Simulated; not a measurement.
# VFe, r2SCAN: a self-consistent calculation at fixed positions

Program: an electronic-structure code (development build), plane waves with its own PAW datasets. The cell is strained, with displaced atoms. It was generated, and needn't be a real material.

## Input

Lengths are in Å, energies in eV and positions fractional. Keys for the starting density, mixing and convergence are left out.

```yaml
crystal:
  lattice:
    - [2.909724, 0.002834, 0.003543]
    - [0.002834, 2.907046, -0.000968]
    - [0.003543, -0.000968, 2.90966]
  atoms:
    - { symbol: V, position: [0.496527, 0.55667, 0.521529] }
    - { symbol: Fe, position: [0.049487, 0.019539, 0.998435] }
kpoints:
  mp_grid: { grid: [6, 6, 6], shift: [0.5, 0.5, 0.0] }
magnetization:
  spin_polarized: false
scf:
  occupations: { method: fermi_dirac }
  lower_state_search: "off"
hamiltonian:
  pseudopotentials: { kind: paw }
  xc: r2scan
basis:
  ecutwfc: 500
```

## Result

- Free energy: -7402.6046 eV per cell, -3701.3023 eV per atom (its zero depends on the PAW datasets)
- Energy extrapolated to zero smearing: -7402.5445 eV per cell
- Valence electrons: 29
- k-points at the start of the run: 108
- Spin: not polarised

Electrons near each atom are the smooth valence density's integral over a sphere (radii in Å: V 1.40, Fe 1.40). The spheres may overlap, only waves up to 11 Å⁻¹ are summed, and the values aren't ionic charges.

| Atom | Electrons |
|---|---|
| V 1 | 12.52 |
| Fe 2 | 16.11 |

Long-wave Fourier components of the smooth valence density, as the integral over the cell of the density times exp(-iG·r), in electrons:

| h k l | d, Å | Re | Im |
|---|---|---|---|
| 1 0 0 | 2.910 | 2.60 | -3.66 |
| 0 0 1 | 2.910 | 3.21 | 1.22 |
| 0 1 0 | 2.907 | 3.57 | 1.48 |
| 1 0 1 | 2.060 | 14.0 | -3.21 |
| 1 1 0 | 2.058 | 13.3 | -5.51 |
| 0 1 -1 | 2.057 | 14.2 | -2.40 |
| 0 1 1 | 2.056 | 13.6 | -3.70 |
| 1 0 -1 | 2.055 | 13.8 | -1.80 |
| 1 -1 0 | 2.054 | 13.8 | 0.53 |
| 1 1 1 | 1.681 | 2.26 | -0.80 |
| 1 -1 1 | 1.680 | 2.40 | -2.29 |
| 1 1 -1 | 1.679 | 1.81 | -2.05 |
| 1 -1 -1 | 1.677 | 2.81 | -3.53 |
| 2 0 0 | 1.455 | 8.06 | -3.12 |

This state isn't known to be the ground state. Spin polarisation was switched off, and a magnetic state may lie much lower.
